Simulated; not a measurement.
# Tm2Ru4Ge4, PBE: a self-consistent calculation at fixed positions

Program: an electronic-structure code (development build), plane waves with its own PAW datasets. The cell is a slab in vacuum. It was generated, and needn't be a real material.

## Input

Lengths are in Å, energies in eV and positions fractional. Keys for the starting density, mixing and convergence are left out.

```yaml
crystal:
  lattice:
    - [4.386051, 0.0, 0.0]
    - [2.109159, 5.266239, 0.0]
    - [0.0, 0.0, 20.651255]
  atoms:
    - { symbol: Tm, position: [0.959854, 0.097847, 0.056999] }
    - { symbol: Tm, position: [0.853337, 0.410231, 0.247972] }
    - { symbol: Ru, position: [0.231474, 0.521718, 0.017062] }
    - { symbol: Ru, position: [0.1415, 0.826437, 0.200432] }
    - { symbol: Ru, position: [0.691437, 0.661624, 0.100825] }
    - { symbol: Ru, position: [0.577076, 0.974577, 0.291154] }
    - { symbol: Ge, position: [0.300008, 0.444923, 0.127067] }
    - { symbol: Ge, position: [0.158924, 0.765004, 0.313327] }
    - { symbol: Ge, position: [0.495713, 0.066286, 0.174394] }
    - { symbol: Ge, position: [0.396215, 0.355095, 0.361011] }
kpoints:
  mp_grid: { grid: [5, 4, 1], shift: [0.0, 0.5, 0.0] }
magnetization:
  spin_polarized: false
scf:
  occupations: { method: fermi_dirac }
  lower_state_search: "off"
hamiltonian:
  pseudopotentials: { kind: paw }
  xc: pbe
basis:
  ecutwfc: 420
```

## Result

- Free energy: -66515.6017 eV per cell, -6651.5602 eV per atom (its zero depends on the PAW datasets)
- Energy extrapolated to zero smearing: -66515.0841 eV per cell
- Valence electrons: 166
- k-points at the start of the run: 10
- Spin: not polarised

Electrons near each atom are the smooth valence density's integral over a sphere (radii in Å: Tm 1.40, Ru 1.40, Ge 1.40). The spheres may overlap, only waves up to 11 Å⁻¹ are summed, and the values aren't ionic charges.

| Atom | Electrons |
|---|---|
| Tm 1 | 20.79 |
| Tm 2 | 20.83 |
| Ru 3 | 14.98 |
| Ru 4 | 15.24 |
| Ru 5 | 15.05 |
| Ru 6 | 15.21 |
| Ge 7 | 13.59 |
| Ge 8 | 13.29 |
| Ge 9 | 13.40 |
| Ge 10 | 12.83 |

Long-wave Fourier components of the smooth valence density, as its integral over the cell times exp(-iG·r), in electrons:

| h k l | d, Å | Re | Im |
|---|---|---|---|
| 0 0 1 | 20.651 | 52.6 | -118 |
| 0 0 2 | 10.326 | -31.6 | -35.8 |
| 0 0 3 | 6.884 | 17.6 | -5.46 |
| 0 1 0 | 5.266 | -8.08 | -1.09 |
| 0 0 4 | 5.163 | 7.09 | -34.8 |
| 0 1 1 | 5.103 | -1.83 | 0.56 |
| 0 1 -1 | 5.103 | -6.35 | -1.24 |
| 0 1 2 | 4.691 | -6.07 | -9.53 |
| 0 1 -2 | 4.691 | -9.83 | -6.12 |
| 0 1 3 | 4.183 | -12.7 | 2.04 |
| 0 1 -3 | 4.183 | 2.29 | -9.51 |
| 0 0 5 | 4.130 | -10.2 | -14.2 |
| 1 0 0 | 4.072 | 5.09 | -12.5 |
| 1 1 0 | 4.026 | 8.02 | 15.7 |

This state isn't known to be the ground state.
